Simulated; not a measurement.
# NC2O2H4F, r2SCAN: a self-consistent calculation at fixed positions

Program: an electronic-structure code (development build), plane waves with its own PAW datasets. The system is an isolated atom, molecule or cluster in a periodic box.

## Input

Lengths are in Å, energies in eV and positions fractional. Keys for the starting density, mixing and convergence are left out.

```yaml
crystal:
  lattice:
    - [10.898809, 0.0, 0.0]
    - [0.0, 11.762208, 0.0]
    - [0.0, 0.0, 9.895492]
  atoms:
    - { symbol: "N", position: [0.355911196, 0.548925118, 0.492763709] }
    - { symbol: C, position: [0.452512634, 0.473093419, 0.473515569] }
    - { symbol: O, position: [0.416585554, 0.35661905, 0.471289831] }
    - { symbol: O, position: [0.380614419, 0.661344205, 0.501307307] }
    - { symbol: C, position: [0.577031992, 0.509288066, 0.484088241] }
    - { symbol: H, position: [0.478336873, 0.329785718, 0.391997532] }
    - { symbol: H, position: [0.429499355, 0.670214282, 0.590190772] }
    - { symbol: H, position: [0.59000246, 0.599330539, 0.427289739] }
    - { symbol: F, position: [0.618673607, 0.522389352, 0.608002468] }
    - { symbol: H, position: [0.644088804, 0.448574439, 0.438007694] }
kpoints:
  mp_grid: { grid: [1, 1, 1], shift: [0.0, 0.0, 0.0] }
magnetization:
  spin_polarized: false
scf:
  occupations: { method: fermi_dirac }
  lower_state_search: "off"
hamiltonian:
  pseudopotentials: { kind: paw }
  xc: r2scan
basis:
  ecutwfc: 500
```

## Result

- Free energy: -2893.2934 eV per cell, -289.3293 eV per atom (its zero depends on the PAW datasets)
- Energy extrapolated to zero smearing: -2893.2934 eV per cell
- Valence electrons: 36
- k-points at the start of the run: 1
- Spin: not polarised

Electrons near each atom are the smooth valence density's integral over a sphere (radii in Å: N 1.02, C 1.06, O 0.95, H 0.66, F 0.96). The spheres may overlap, only waves up to 11 Å⁻¹ are summed, and the values aren't ionic charges.

| Atom | Electrons |
|---|---|
| N 1 | 5.36 |
| C 2 | 4.82 |
| O 3 | 5.83 |
| O 4 | 5.96 |
| C 5 | 5.12 |
| H 6 | 0.81 |
| H 7 | 0.90 |
| H 8 | 0.76 |
| F 9 | 6.92 |
| H 10 | 0.86 |

Long-wave Fourier components of the smooth valence density, as its integral over the cell times exp(-iG·r), in electrons:

| h k l | d, Å | Re | Im |
|---|---|---|---|
| 0 1 0 | 11.762 | -28.5 | 2.69 |
| 1 0 0 | 10.899 | -27.4 | -4.94 |
| 0 0 1 | 9.896 | -32.5 | 1.30 |
| 1 1 0 | 7.994 | 22.9 | 0.44 |
| 1 -1 0 | 7.994 | 20.1 | 2.55 |
| 0 1 1 | 7.572 | 23.4 | -4.26 |
| 0 1 -1 | 7.572 | 27.5 | -0.70 |
| 1 0 1 | 7.326 | 21.7 | 5.12 |
| 1 0 -1 | 7.326 | 27.8 | 6.33 |
| 1 1 1 | 6.219 | -16.3 | -0.16 |
| 1 1 -1 | 6.219 | -25.3 | -2.75 |
| 1 -1 1 | 6.219 | -16.6 | -2.56 |
| 1 -1 -1 | 6.219 | -19.0 | -4.15 |
| 0 2 0 | 5.881 | 13.0 | -3.55 |

This state isn't known to be the ground state.
